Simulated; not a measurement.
# Ba2MnClO2, PBE +U: a self-consistent calculation at fixed positions

Program: an electronic-structure code (development build), plane waves with its own PAW datasets. The cell is a known structure type with other elements put in, at an estimated volume. It was generated, and needn't be a real material.

## Input

Lengths are in Å, energies in eV and positions fractional. Keys for the starting density, mixing and convergence are left out.

```yaml
crystal:
  lattice:
    - [2.111437, 3.657115, 0.0]
    - [-2.111437, 3.657115, 0.0]
    - [0.0, -2.438076, 9.43148]
  atoms:
    - { symbol: Ba, position: [0.255, 0.255, 0.765] }
    - { symbol: Ba, position: [0.745, 0.745, 0.235] }
    - { symbol: Mn, position: [0.5, 0.5, 0.5], spin: 4.5 }
    - { symbol: Cl, position: [0.0, 0.0, 0.0] }
    - { symbol: O, position: [0.437, 0.437, 0.311] }
    - { symbol: O, position: [0.563, 0.563, 0.689] }
kpoints:
  mp_grid: { grid: [5, 5, 2], shift: [0.0, 0.0, 0.0] }
magnetization:
  spin_polarized: true
scf:
  occupations: { method: fermi_dirac }
hamiltonian:
  pseudopotentials: { kind: paw }
  xc: pbe
  hubbard:
    projectors: all-electron-ortho-atomic
    sites: [{ species: Mn, l: d, u_eff: 5.92 }]
    double_counting: amf
basis:
  ecutwfc: 420
```

## Result

- Free energy: -18023.7806 eV per cell, -3003.9634 eV per atom (its zero depends on the PAW datasets)
- Energy extrapolated to zero smearing: -18023.7805 eV per cell
- Valence electrons: 54
- k-points at the start of the run: 26 (the crystal's symmetry wasn't imposed)
- Spin: collinear, with every site's spin moment under 0.01 μB

Electrons near each atom are the smooth valence density's integral over a sphere (radii in Å: Ba 1.40, Mn 1.40, Cl 1.28, O 0.95). The spheres may overlap, only waves up to 11 Å⁻¹ are summed, and the values aren't ionic charges.

| Atom | Electrons |
|---|---|
| Ba 1 | 7.42 |
| Ba 2 | 7.42 |
| Mn 3 | 15.09 |
| Cl 4 | 6.24 |
| O 5 | 5.74 |
| O 6 | 5.74 |

Eigenvalues of the Hubbard occupation matrices (spin up; spin down):

- Mn 3 3d: 0.05 0.05 0.66 0.99 0.99; 0.05 0.05 0.66 0.99 0.99

Long-wave Fourier components of the smooth valence density, as its integral over the cell times exp(-iG·r), in electrons:

| h k l | d, Å | Re | Im |
|---|---|---|---|
| 0 0 1 | 9.431 | -10.6 | 0.00 |
| 0 0 2 | 4.716 | -1.99 | 0.00 |
| 0 1 0 | 3.627 | -16.6 | 0.00 |
| 1 0 0 | 3.627 | -16.6 | 0.00 |
| 1 1 -1 | 3.627 | -16.6 | 0.00 |
| 0 1 -1 | 3.541 | 13.6 | 0.00 |
| 1 0 -1 | 3.541 | 13.6 | 0.00 |
| 1 1 0 | 3.541 | 13.6 | 0.00 |
| 0 1 1 | 3.249 | 22.5 | 0.00 |
| 1 0 1 | 3.249 | 22.5 | 0.00 |
| 1 1 -2 | 3.249 | 22.5 | 0.00 |
| 0 0 3 | 3.144 | -0.54 | 0.00 |
| 0 1 -2 | 3.071 | -4.17 | 0.00 |
| 1 0 -2 | 3.071 | -4.17 | 0.00 |

This state isn't known to be the ground state.
